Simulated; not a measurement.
# CdNi3N, a composed functional: a self-consistent calculation at fixed positions

Program: an electronic-structure code (development build), plane waves with its own PAW datasets. The cell matches entry 1563188 of the Crystallography Open Database, at 1.002 times its volume per atom.

## Input

Lengths are in Å, energies in eV and positions fractional. Keys for the starting density, mixing and convergence are left out.

```yaml
crystal:
  lattice:
    - [3.851428, 0.0, 0.0]
    - [0.0, 3.851428, 0.0]
    - [0.0, 0.0, 3.851428]
  atoms:
    - { symbol: Cd, position: [0.0, 0.0, 0.0] }
    - { symbol: Ni, position: [0.0, 0.5, 0.5] }
    - { symbol: Ni, position: [0.5, 0.0, 0.5] }
    - { symbol: Ni, position: [0.5, 0.5, 0.0] }
    - { symbol: "N", position: [0.5, 0.5, 0.5] }
kpoints:
  mp_grid: { grid: [3, 3, 3], shift: [0, 0, 0] }
magnetization:
  spin_polarized: false
scf:
  occupations: { method: fermi_dirac, width: 0.0519 }
hamiltonian:
  pseudopotentials: { kind: paw }
  xc: { exchange: pbesol, correlation: pbesol, exx: { coeff: 0.306 } }
basis:
  ecutwfc: 420
```

## Result

The hybrid ran on the mesh above. Its free energy and density were then corrected to a 5×5×5 mesh, by adding the change that a PBEsol run showed between the two meshes.

- Free energy: -26037.6045 eV per cell, -5207.5209 eV per atom (its zero depends on the PAW datasets)
- Valence electrons: 79
- k-points at the start of the run: 4
- Spin: not polarised

Electrons near each atom are the smooth valence density's integral over a sphere (radii in Å: Cd 1.40, Ni 1.38, N 1.02). The spheres may overlap, only waves up to 11 Å⁻¹ are summed, and the values aren't ionic charges.

| Atom | Electrons |
|---|---|
| Cd 1 | 18.95 |
| Ni 2 | 18.17 |
| Ni 3 | 18.17 |
| Ni 4 | 18.17 |
| N 5 | 5.04 |

Long-wave Fourier components of the smooth valence density, as its integral over the cell times exp(-iG·r), in electrons:

| h k l | d, Å | Re | Im |
|---|---|---|---|
| 0 0 1 | 3.851 | -3.50 | 0.00 |
| 0 1 0 | 3.851 | -3.50 | 0.00 |
| 1 0 0 | 3.851 | -3.50 | 0.00 |
| 0 1 1 | 2.723 | 2.54 | 0.00 |
| 0 1 -1 | 2.723 | 2.54 | 0.00 |
| 1 0 1 | 2.723 | 2.54 | 0.00 |
| 1 0 -1 | 2.723 | 2.54 | 0.00 |
| 1 1 0 | 2.723 | 2.54 | 0.00 |
| 1 -1 0 | 2.723 | 2.54 | 0.00 |
| 1 1 1 | 2.224 | 42.3 | 0.00 |
| 1 1 -1 | 2.224 | 42.3 | 0.00 |
| 1 -1 1 | 2.224 | 42.3 | 0.00 |
| 1 -1 -1 | 2.224 | 42.3 | 0.00 |
| 0 0 2 | 1.926 | 41.3 | 0.00 |

This state isn't known to be the ground state.
